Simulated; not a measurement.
# PtCl4K2, PBEsol: a self-consistent calculation at fixed positions

Program: an electronic-structure code (development build), plane waves with its own PAW datasets. The cell is a known structure type with other elements put in, then strained and with its atoms displaced. It was generated, and needn't be a real material.

## Input

Lengths are in Å, energies in eV and positions fractional. Keys for the starting density, mixing and convergence are left out.

```yaml
crystal:
  lattice:
    - [7.258451, 0.049392, 0.14476]
    - [0.049392, 6.929981, 0.187848]
    - [0.084186, 0.109245, 4.011877]
  atoms:
    - { symbol: Pt, position: [0.996255, 0.003305, 0.997051] }
    - { symbol: Cl, position: [0.231532, 0.227896, 0.006583] }
    - { symbol: Cl, position: [0.760123, 0.243244, 0.012767] }
    - { symbol: Cl, position: [0.779691, 0.776562, 0.01925] }
    - { symbol: Cl, position: [0.225936, 0.767377, 0.027768] }
    - { symbol: K, position: [0.492489, 0.006118, 0.505108] }
    - { symbol: K, position: [0.991451, 0.486775, 0.466869] }
kpoints:
  mp_grid: { grid: [3, 3, 5], shift: [0.5, 0.5, 0.5] }
magnetization:
  spin_polarized: false
scf:
  occupations: { method: fermi_dirac }
  lower_state_search: "off"
hamiltonian:
  pseudopotentials: { kind: paw }
  xc: pbesol
basis:
  ecutwfc: 420
```

## Result

- Free energy: -19668.2898 eV per cell, -2809.7557 eV per atom (its zero depends on the PAW datasets)
- Energy extrapolated to zero smearing: -19668.2897 eV per cell
- Valence electrons: 64
- k-points at the start of the run: 23
- Spin: not polarised

Electrons near each atom are the smooth valence density's integral over a sphere (radii in Å: Pt 1.40, Cl 1.28, K 1.40). The spheres may overlap, only waves up to 11 Å⁻¹ are summed, and the values aren't ionic charges.

| Atom | Electrons |
|---|---|
| Pt 1 | 17.10 |
| Cl 2 | 6.26 |
| Cl 3 | 6.23 |
| Cl 4 | 6.31 |
| Cl 5 | 6.25 |
| K 6 | 7.82 |
| K 7 | 7.84 |

Long-wave Fourier components of the smooth valence density, as its integral over the cell times exp(-iG·r), in electrons:

| h k l | d, Å | Re | Im |
|---|---|---|---|
| 1 0 0 | 7.253 | 19.6 | 0.42 |
| 0 1 0 | 6.922 | 19.1 | -1.35 |
| 1 1 0 | 5.039 | 1.41 | -0.34 |
| 1 -1 0 | 4.977 | 1.06 | -0.81 |
| 0 0 1 | 4.005 | 19.8 | -2.82 |
| 2 0 0 | 3.627 | 7.25 | 1.62 |
| 1 0 1 | 3.567 | 14.6 | -1.15 |
| 0 1 1 | 3.550 | 14.7 | 1.69 |
| 0 2 0 | 3.461 | 7.15 | 0.78 |
| 1 0 -1 | 3.448 | 14.2 | 1.65 |
| 0 1 -1 | 3.388 | 12.9 | -1.04 |
| 1 1 1 | 3.243 | 22.3 | 2.01 |
| 2 1 0 | 3.229 | 9.34 | -0.07 |
| 2 -1 0 | 3.196 | 10.4 | 1.02 |

This state isn't known to be the ground state.
